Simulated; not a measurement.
# Ga8Au8Ca8, a composed functional: a self-consistent calculation at fixed positions

Program: an electronic-structure code (development build), plane waves with its own PAW datasets. The cell is strained, with displaced atoms. It was generated, and needn't be a real material.

## Input

Lengths are in Å, energies in eV and positions fractional. Keys for the starting density, mixing and convergence are left out.

```yaml
crystal:
  lattice:
    - [7.281963, -0.193281, -0.122517]
    - [-0.24111, 9.021887, 0.012834]
    - [-0.130104, 0.010925, 7.702608]
  atoms:
    - { symbol: Ga, position: [0.169327, 0.144422, 0.11931] }
    - { symbol: Ga, position: [0.206914, 0.620546, 0.084648] }
    - { symbol: Ga, position: [0.326831, 0.345115, 0.575195] }
    - { symbol: Ga, position: [0.330376, 0.859889, 0.607232] }
    - { symbol: Ga, position: [0.678158, 0.10338, 0.404235] }
    - { symbol: Ga, position: [0.691051, 0.62429, 0.431064] }
    - { symbol: Ga, position: [0.830192, 0.389466, 0.941801] }
    - { symbol: Ga, position: [0.817818, 0.855718, 0.930572] }
    - { symbol: Au, position: [0.2841, 0.106839, 0.405203] }
    - { symbol: Au, position: [0.284547, 0.634438, 0.401925] }
    - { symbol: Au, position: [0.209986, 0.35202, 0.924673] }
    - { symbol: Au, position: [0.220167, 0.848838, 0.897744] }
    - { symbol: Au, position: [0.801876, 0.112285, 0.117111] }
    - { symbol: Au, position: [0.79817, 0.622678, 0.099099] }
    - { symbol: Au, position: [0.734505, 0.370063, 0.593631] }
    - { symbol: Au, position: [0.709809, 0.912201, 0.570023] }
    - { symbol: Ca, position: [0.015041, 0.154871, 0.692568] }
    - { symbol: Ca, position: [0.01019, 0.619193, 0.711928] }
    - { symbol: Ca, position: [0.480945, 0.359648, 0.205265] }
    - { symbol: Ca, position: [0.473117, 0.873013, 0.188315] }
    - { symbol: Ca, position: [0.4968, 0.110507, 0.792185] }
    - { symbol: Ca, position: [0.481943, 0.623869, 0.801409] }
    - { symbol: Ca, position: [0.016549, 0.38249, 0.279563] }
    - { symbol: Ca, position: [0.012732, 0.888665, 0.29678] }
kpoints:
  mp_grid: { grid: [3, 2, 3], shift: [0.5, 0.5, 0.0] }
magnetization:
  spin_polarized: false
scf:
  occupations: { method: fermi_dirac, width: 0.0958 }
  lower_state_search: "off"
hamiltonian:
  pseudopotentials: { kind: paw }
  xc: { exchange: b88, correlation: pbe }
basis:
  ecutwfc: 420
```

## Result

- Free energy: -150452.0429 eV per cell, -6268.8351 eV per atom (its zero depends on the PAW datasets)
- Energy extrapolated to zero smearing: -150451.8651 eV per cell
- Valence electrons: 336
- k-points at the start of the run: 9
- Spin: not polarised

Electrons near each atom are the smooth valence density's integral over a sphere (radii in Å: Ga 1.40, Au 1.40, Ca 1.40). The spheres may overlap, only waves up to 11 Å⁻¹ are summed, and the values aren't ionic charges.

| Atom | Electrons |
|---|---|
| Ga 1 | 12.41 |
| Ga 2 | 12.23 |
| Ga 3 | 12.04 |
| Ga 4 | 12.26 |
| Ga 5 | 12.60 |
| Ga 6 | 11.94 |
| Ga 7 | 12.09 |
| Ga 8 | 12.02 |
| Au 9 | 18.08 |
| Au 10 | 17.95 |
| Au 11 | 18.00 |
| Au 12 | 18.03 |
| Au 13 | 17.96 |
| Au 14 | 17.99 |
| Au 15 | 17.87 |
| Au 16 | 18.06 |
| Ca 17 | 8.50 |
| Ca 18 | 8.51 |
| Ca 19 | 8.50 |
| Ca 20 | 8.52 |
| Ca 21 | 8.46 |
| Ca 22 | 8.49 |
| Ca 23 | 8.57 |
| Ca 24 | 8.54 |

Long-wave Fourier components of the smooth valence density, as its integral over the cell times exp(-iG·r), in electrons:

| h k l | d, Å | Re | Im |
|---|---|---|---|
| 0 1 0 | 9.012 | 4.13 | -0.78 |
| 0 0 1 | 7.699 | -0.53 | -10.2 |
| 1 0 0 | 7.271 | 3.82 | -7.18 |
| 0 1 1 | 5.858 | -14.6 | 0.24 |
| 0 1 -1 | 5.850 | -7.13 | 7.64 |
| 1 -1 0 | 5.812 | -8.32 | 7.54 |
| 1 1 0 | 5.517 | -5.35 | -3.52 |
| 1 0 -1 | 5.377 | 37.5 | 0.47 |
| 1 0 1 | 5.200 | 40.7 | -8.57 |
| 1 -1 -1 | 4.702 | -0.48 | 10.5 |
| 1 -1 1 | 4.578 | 7.58 | -6.75 |
| 1 1 -1 | 4.538 | -6.71 | -0.87 |
| 0 2 0 | 4.506 | -4.84 | -2.65 |
| 1 1 1 | 4.434 | 1.75 | -0.85 |

This state isn't known to be the ground state.
